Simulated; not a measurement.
# LaCuGa3, PBE: a self-consistent calculation at fixed positions

Program: an electronic-structure code (development build), plane waves with its own PAW datasets. The cell matches entry 4344611 of the Crystallography Open Database, at 1.028 times its volume per atom.

## Input

Lengths are in Å, energies in eV and positions fractional. Keys for the starting density, mixing and convergence are left out.

```yaml
crystal:
  lattice:
    - [0.0, 4.322889, 0.0]
    - [4.322889, 0.0, 0.0]
    - [2.161445, 2.161445, -5.271892]
  atoms:
    - { symbol: La, position: [0.1336, 0.1336, 0.7328] }
    - { symbol: Cu, position: [0.5204, 0.5204, 0.9592] }
    - { symbol: Ga, position: [0.8827, 0.3827, 0.2346] }
    - { symbol: Ga, position: [0.3827, 0.8827, 0.2346] }
    - { symbol: Ga, position: [0.7515, 0.7515, 0.497] }
kpoints:
  mp_grid: { grid: [5, 5, 4], shift: [0.0, 0.0, 0.5] }
magnetization:
  spin_polarized: false
scf:
  occupations: { method: fermi_dirac }
  lower_state_search: "off"
hamiltonian:
  pseudopotentials: { kind: paw }
  xc: pbe
basis:
  ecutwfc: 420
```

## Result

- Free energy: -24226.9643 eV per cell, -4845.3929 eV per atom (its zero depends on the PAW datasets)
- Energy extrapolated to zero smearing: -24226.9353 eV per cell
- Valence electrons: 69
- k-points at the start of the run: 30
- Spin: not polarised

Electrons near each atom are the smooth valence density's integral over a sphere (radii in Å: La 1.40, Cu 1.40, Ga 1.40). The spheres may overlap, only waves up to 11 Å⁻¹ are summed, and the values aren't ionic charges.

| Atom | Electrons |
|---|---|
| La 1 | 8.20 |
| Cu 2 | 18.61 |
| Ga 3 | 12.10 |
| Ga 4 | 12.10 |
| Ga 5 | 12.27 |

Long-wave Fourier components of the smooth valence density, as its integral over the cell times exp(-iG·r), in electrons:

| h k l | d, Å | Re | Im |
|---|---|---|---|
| 0 0 1 | 5.272 | 6.77 | -10.8 |
| 0 1 0 | 4.000 | -12.1 | 8.08 |
| 1 0 0 | 4.000 | -12.1 | 8.08 |
| 0 1 1 | 4.000 | -12.1 | -8.08 |
| 1 0 1 | 4.000 | -12.1 | -8.08 |
| 1 1 1 | 3.057 | 9.51 | 0.00 |
| 1 -1 0 | 3.057 | 9.51 | 0.00 |
| 0 1 2 | 2.727 | -15.8 | 5.32 |
| 0 1 -1 | 2.727 | -15.8 | -5.32 |
| 1 0 2 | 2.727 | -15.8 | 5.32 |
| 1 0 -1 | 2.727 | -15.8 | -5.32 |
| 1 1 0 | 2.644 | 2.79 | -23.2 |
| 1 1 2 | 2.644 | 2.79 | 23.2 |
| 1 -1 1 | 2.644 | 2.79 | 23.2 |

This state isn't known to be the ground state.
